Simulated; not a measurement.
# TmB2Co3, r2SCAN: a self-consistent calculation at fixed positions

Program: an electronic-structure code (development build), plane waves with its own PAW datasets. The cell is a known structure type with other elements put in, then strained and with its atoms displaced. It was generated, and needn't be a real material.

## Input

Lengths are in Å, energies in eV and positions fractional. Keys for the starting density, mixing and convergence are left out.

```yaml
crystal:
  lattice:
    - [2.432648, 4.258488, 0.042874]
    - [-2.496917, 4.295593, 0.026093]
    - [0.010051, 0.023848, 2.942055]
  atoms:
    - { symbol: Tm, position: [0.988502, 0.001133, 0.998216] }
    - { symbol: B, position: [0.332432, 0.342598, 0.994452] }
    - { symbol: B, position: [0.675935, 0.671937, 0.007471] }
    - { symbol: Co, position: [0.494964, 0.506678, 0.490635] }
    - { symbol: Co, position: [0.518225, 0.995085, 0.521671] }
    - { symbol: Co, position: [0.001369, 0.48754, 0.502283] }
kpoints:
  mp_grid: { grid: [4, 4, 6], shift: [0.5, 0.0, 0.5] }
magnetization:
  spin_polarized: false
scf:
  occupations: { method: gaussian, width: 0.095 }
  lower_state_search: standard
hamiltonian:
  pseudopotentials: { kind: paw }
  xc: r2scan
basis:
  ecutwfc: 500
```

## Result

- Free energy: -28631.3578 eV per cell, -4771.8930 eV per atom (its zero depends on the PAW datasets)
- Energy extrapolated to zero smearing: -28631.3167 eV per cell
- Valence electrons: 80
- k-points at the start of the run: 48
- Spin: not polarised

Electrons near each atom are the smooth valence density's integral over a sphere (radii in Å: Tm 1.40, B 1.15, Co 1.39). The spheres may overlap, only waves up to 11 Å⁻¹ are summed, and the values aren't ionic charges.

| Atom | Electrons |
|---|---|
| Tm 1 | 21.07 |
| B 2 | 3.20 |
| B 3 | 3.23 |
| Co 4 | 17.50 |
| Co 5 | 17.54 |
| Co 6 | 17.59 |

Long-wave Fourier components of the smooth valence density, as the integral over the cell of the density times exp(-iG·r), in electrons:

| h k l | d, Å | Re | Im |
|---|---|---|---|
| 0 1 0 | 4.299 | 2.06 | -0.11 |
| 1 1 0 | 4.276 | 2.03 | 1.43 |
| 1 0 0 | 4.243 | 2.21 | 2.48 |
| 0 0 1 | 2.942 | -19.1 | 1.31 |
| 1 2 0 | 2.484 | 4.28 | 3.39 |
| 1 -1 0 | 2.465 | 4.45 | 4.58 |
| 2 1 0 | 2.452 | 3.99 | -1.44 |
| 1 1 1 | 2.442 | 23.6 | -1.26 |
| 1 0 1 | 2.434 | 23.6 | -0.35 |
| 0 1 1 | 2.430 | 24.0 | 2.19 |
| 0 1 -1 | 2.425 | 23.9 | -2.17 |
| 1 1 -1 | 2.405 | 23.8 | 3.08 |
| 1 0 -1 | 2.402 | 23.7 | 0.72 |
| 0 2 0 | 2.149 | 41.9 | 1.25 |

This state isn't known to be the ground state. Spin polarisation was switched off, and a magnetic state may lie much lower.
